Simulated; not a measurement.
# Pd5Sr, HSE06: a self-consistent calculation at fixed positions

Program: an electronic-structure code (development build), plane waves with its own PAW datasets. The cell matches entry 1538074 of the Crystallography Open Database, at 0.976 times its volume per atom.

## Input

Lengths are in Å, energies in eV and positions fractional. Keys for the starting density, mixing and convergence are left out.

```yaml
crystal:
  lattice:
    - [2.66947, 4.623652, 0.0]
    - [-2.66947, 4.623652, 0.0]
    - [0.0, 0.0, 4.356051]
  atoms:
    - { symbol: Pd, position: [0.3333, 0.3334, 0.0] }
    - { symbol: Pd, position: [0.6666, 0.6667, 0.0] }
    - { symbol: Pd, position: [0.5, 0.5, 0.5] }
    - { symbol: Pd, position: [0.5, 0.0, 0.5] }
    - { symbol: Pd, position: [0.0, 0.5, 0.5] }
    - { symbol: Sr, position: [0.0, 0.0, 0.0] }
kpoints:
  mp_grid: { grid: [2, 2, 3], shift: [0, 0, 0] }
magnetization:
  spin_polarized: false
scf:
  occupations: { method: methfessel_paxton, width: 0.0157 }
hamiltonian:
  pseudopotentials: { kind: paw }
  xc: hse06
basis:
  ecutwfc: 420
```

## Result

The hybrid ran on the mesh above. Its free energy and density were then corrected to a 4×4×4 mesh, by adding the change that a PBE run showed between the two meshes.

- Free energy: -38425.6006 eV per cell, -6404.2668 eV per atom (its zero depends on the PAW datasets)
- Valence electrons: 100
- k-points at the start of the run: 6
- Spin: not polarised

Electrons near each atom are the smooth valence density's integral over a sphere (radii in Å: Pd 1.40, Sr 1.40). The spheres may overlap, only waves up to 11 Å⁻¹ are summed, and the values aren't ionic charges.

| Atom | Electrons |
|---|---|
| Pd 1 | 17.43 |
| Pd 2 | 17.43 |
| Pd 3 | 17.44 |
| Pd 4 | 17.46 |
| Pd 5 | 17.46 |
| Sr 6 | 8.07 |

Long-wave Fourier components of the smooth valence density, as its integral over the cell times exp(-iG·r), in electrons:

| h k l | d, Å | Re | Im |
|---|---|---|---|
| 0 1 0 | 4.624 | -22.9 | 0.00 |
| 1 0 0 | 4.624 | -22.9 | 0.00 |
| 1 1 0 | 4.624 | -22.9 | 0.00 |
| 0 0 1 | 4.356 | -7.90 | 0.00 |
| 0 1 1 | 3.171 | 4.88 | 0.00 |
| 0 1 -1 | 3.171 | 4.88 | 0.00 |
| 1 0 1 | 3.171 | 4.88 | 0.00 |
| 1 0 -1 | 3.171 | 4.88 | 0.00 |
| 1 1 1 | 3.171 | 4.91 | 0.00 |
| 1 1 -1 | 3.171 | 4.91 | 0.00 |
| 1 -1 0 | 2.670 | 14.3 | 0.01 |
| 1 2 0 | 2.670 | 14.4 | -0.01 |
| 2 1 0 | 2.670 | 14.4 | 0.01 |
| 0 2 0 | 2.312 | 21.1 | 0.01 |

This state isn't known to be the ground state.
